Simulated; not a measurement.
# O6HMoBa2, PBEsol: a self-consistent calculation at fixed positions

Program: an electronic-structure code (development build), plane waves with its own PAW datasets. The cell is a known structure type with other elements put in, at an estimated volume. It was generated, and needn't be a real material.

## Input

Lengths are in Å, energies in eV and positions fractional. Keys for the starting density, mixing and convergence are left out.

```yaml
crystal:
  lattice:
    - [-0.001275, 5.645409, 0.0]
    - [5.642482, 0.0, 0.0]
    - [-2.818975, 2.812791, -4.059171]
  atoms:
    - { symbol: O, position: [0.2691, 0.7349, 0.4678] }
    - { symbol: O, position: [0.7309, 0.2651, 0.5322] }
    - { symbol: O, position: [0.2248, 0.6892, 0.0004] }
    - { symbol: O, position: [0.7752, 0.3108, 0.9996] }
    - { symbol: H, position: [0.0, 0.0, 0.0] }
    - { symbol: Mo, position: [0.5, 0.5, 0.0] }
    - { symbol: O, position: [0.3123, 0.2481, 0.9902] }
    - { symbol: O, position: [0.6877, 0.7519, 0.0098] }
    - { symbol: Ba, position: [0.7504, 0.7413, 0.4832] }
    - { symbol: Ba, position: [0.2496, 0.2587, 0.5168] }
kpoints:
  mp_grid: { grid: [4, 4, 5], shift: [0.0, 0.0, 0.5] }
magnetization:
  spin_polarized: false
scf:
  occupations: { method: fermi_dirac }
  lower_state_search: "off"
hamiltonian:
  pseudopotentials: { kind: paw }
  xc: pbesol
basis:
  ecutwfc: 420
```

## Result

- Free energy: -20005.5198 eV per cell, -2000.5520 eV per atom (its zero depends on the PAW datasets)
- Energy extrapolated to zero smearing: -20005.3999 eV per cell
- Valence electrons: 71
- k-points at the start of the run: 42
- Spin: not polarised

Electrons near each atom are the smooth valence density's integral over a sphere (radii in Å: O 0.95, H 0.66, Mo 1.40, Ba 1.40). The spheres may overlap, only waves up to 11 Å⁻¹ are summed, and the values aren't ionic charges.

| Atom | Electrons |
|---|---|
| O 1 | 5.63 |
| O 2 | 5.63 |
| O 3 | 5.66 |
| O 4 | 5.66 |
| H 5 | 0.27 |
| Mo 6 | 14.75 |
| O 7 | 5.73 |
| O 8 | 5.73 |
| Ba 9 | 7.43 |
| Ba 10 | 7.43 |

Long-wave Fourier components of the smooth valence density, as its integral over the cell times exp(-iG·r), in electrons:

| h k l | d, Å | Re | Im |
|---|---|---|---|
| 1 0 0 | 4.640 | -13.3 | 0.00 |
| 0 1 0 | 4.635 | -15.2 | 0.00 |
| 0 1 -1 | 4.632 | -16.0 | 0.00 |
| 1 0 1 | 4.630 | -11.1 | 0.00 |
| 0 0 1 | 4.059 | 10.1 | 0.00 |
| 1 -1 1 | 3.991 | 9.53 | 0.00 |
| 1 1 0 | 3.990 | 9.18 | 0.00 |
| 1 -1 0 | 2.849 | 4.79 | 0.00 |
| 1 1 -1 | 2.847 | 4.89 | 0.00 |
| 1 1 1 | 2.844 | 4.34 | 0.00 |
| 1 -1 2 | 2.843 | 5.01 | 0.00 |
| 2 0 1 | 2.823 | 7.50 | 0.00 |
| 0 2 -1 | 2.821 | 7.39 | 0.00 |
| 1 0 -1 | 2.443 | -5.76 | 0.00 |

This state isn't known to be the ground state.
